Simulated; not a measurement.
# RhHf, a composed functional: a self-consistent calculation at fixed positions

Program: an electronic-structure code (development build), plane waves with its own PAW datasets. The cell is a known structure type with other elements put in, at an estimated volume. It was generated, and needn't be a real material.

## Input

Lengths are in Å, energies in eV and positions fractional. Keys for the starting density, mixing and convergence are left out.

```yaml
crystal:
  lattice:
    - [3.221003, 0.0, 0.0]
    - [0.0, 3.221003, 0.0]
    - [0.0, 0.0, 3.221003]
  atoms:
    - { symbol: Rh, position: [0.5, 0.5, 0.5] }
    - { symbol: Hf, position: [0.0, 0.0, 0.0] }
kpoints:
  mp_grid: { grid: [4, 4, 4], shift: [0, 0, 0] }
magnetization:
  spin_polarized: false
scf:
  occupations: { method: fermi_dirac, width: 0.0537 }
hamiltonian:
  pseudopotentials: { kind: paw }
  xc:
    exchange: pbe
    correlation: pbe
    exx: { coeff: 0.35, omega: 0.299 }
basis:
  ecutwfc: 420
```

## Result

The hybrid ran on the mesh above. Its free energy and density were then corrected to a 6×6×6 mesh, by adding the change that a PBE run showed between the two meshes.

- Free energy: -22129.2578 eV per cell, -11064.6289 eV per atom (its zero depends on the PAW datasets)
- Valence electrons: 43
- k-points at the start of the run: 10
- Spin: not polarised

Electrons near each atom are the smooth valence density's integral over a sphere (radii in Å: Rh 1.40, Hf 1.40). The spheres may overlap, only waves up to 11 Å⁻¹ are summed, and the values aren't ionic charges.

| Atom | Electrons |
|---|---|
| Rh 1 | 16.56 |
| Hf 2 | 24.03 |

Long-wave Fourier components of the smooth valence density, as its integral over the cell times exp(-iG·r), in electrons:

| h k l | d, Å | Re | Im |
|---|---|---|---|
| 0 0 1 | 3.221 | 6.73 | 0.00 |
| 0 1 0 | 3.221 | 6.73 | 0.00 |
| 1 0 0 | 3.221 | 6.73 | 0.00 |
| 0 1 1 | 2.278 | 21.9 | 0.00 |
| 0 1 -1 | 2.278 | 21.9 | 0.00 |
| 1 0 1 | 2.278 | 21.9 | 0.00 |
| 1 0 -1 | 2.278 | 21.9 | 0.00 |
| 1 1 0 | 2.278 | 21.9 | 0.00 |
| 1 -1 0 | 2.278 | 21.9 | 0.00 |
| 1 1 1 | 1.860 | 5.29 | 0.00 |
| 1 1 -1 | 1.860 | 5.29 | 0.00 |
| 1 -1 1 | 1.860 | 5.29 | 0.00 |
| 1 -1 -1 | 1.860 | 5.29 | 0.00 |
| 0 0 2 | 1.611 | 13.3 | 0.00 |

This state isn't known to be the ground state.
